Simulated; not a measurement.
# BaPd, r2SCAN: a self-consistent calculation at fixed positions

Program: an electronic-structure code (development build), plane waves with its own PAW datasets. The cell is a known structure type with other elements put in, at an estimated volume. It was generated, and needn't be a real material.

## Input

Lengths are in Å, energies in eV and positions fractional. Keys for the starting density, mixing and convergence are left out.

```yaml
crystal:
  lattice:
    - [0.0, 2.89669585, 2.89669585]
    - [2.89669585, 0.0, 2.89669585]
    - [2.89669585, 2.89669585, 0.0]
  atoms:
    - { symbol: Ba, position: [0.0, 0.0, 0.0] }
    - { symbol: Pd, position: [0.5, 0.5, 0.5] }
kpoints:
  mp_grid: { grid: [5, 5, 5], shift: [0.0, 0.0, 0.0] }
magnetization:
  spin_polarized: false
scf:
  occupations: { method: gaussian, width: 0.15 }
  lower_state_search: "off"
hamiltonian:
  pseudopotentials: { kind: paw }
  xc: r2scan
basis:
  ecutwfc: 500
```

## Result

- Free energy: -12950.3544 eV per cell, -6475.1772 eV per atom (its zero depends on the PAW datasets)
- Energy extrapolated to zero smearing: -12950.3531 eV per cell
- Valence electrons: 28
- k-points at the start of the run: 10
- Spin: not polarised

Electrons near each atom are the smooth valence density's integral over a sphere (radii in Å: Ba 1.40, Pd 1.40). The spheres may overlap, only waves up to 11 Å⁻¹ are summed, and the values aren't ionic charges.

| Atom | Electrons |
|---|---|
| Ba 1 | 7.60 |
| Pd 2 | 17.52 |

Long-wave Fourier components of the smooth valence density, as the integral over the cell of the density times exp(-iG·r), in electrons:

| h k l | d, Å | Re | Im |
|---|---|---|---|
| 0 0 1 | 3.345 | -8.60 | 0.00 |
| 0 1 0 | 3.345 | -8.60 | 0.00 |
| 1 0 0 | 3.345 | -8.60 | 0.00 |
| 1 1 1 | 3.345 | -8.60 | 0.00 |
| 0 1 1 | 2.897 | 14.6 | 0.00 |
| 1 0 1 | 2.897 | 14.6 | 0.00 |
| 1 1 0 | 2.897 | 14.6 | 0.00 |
| 0 1 -1 | 2.048 | 8.71 | 0.00 |
| 1 0 -1 | 2.048 | 8.71 | 0.00 |
| 1 1 2 | 2.048 | 8.71 | 0.00 |
| 1 2 1 | 2.048 | 8.71 | 0.00 |
| 1 -1 0 | 2.048 | 8.71 | 0.00 |
| 2 1 1 | 2.048 | 8.71 | 0.00 |
| 0 1 2 | 1.747 | -5.58 | 0.00 |

This state isn't known to be the ground state.
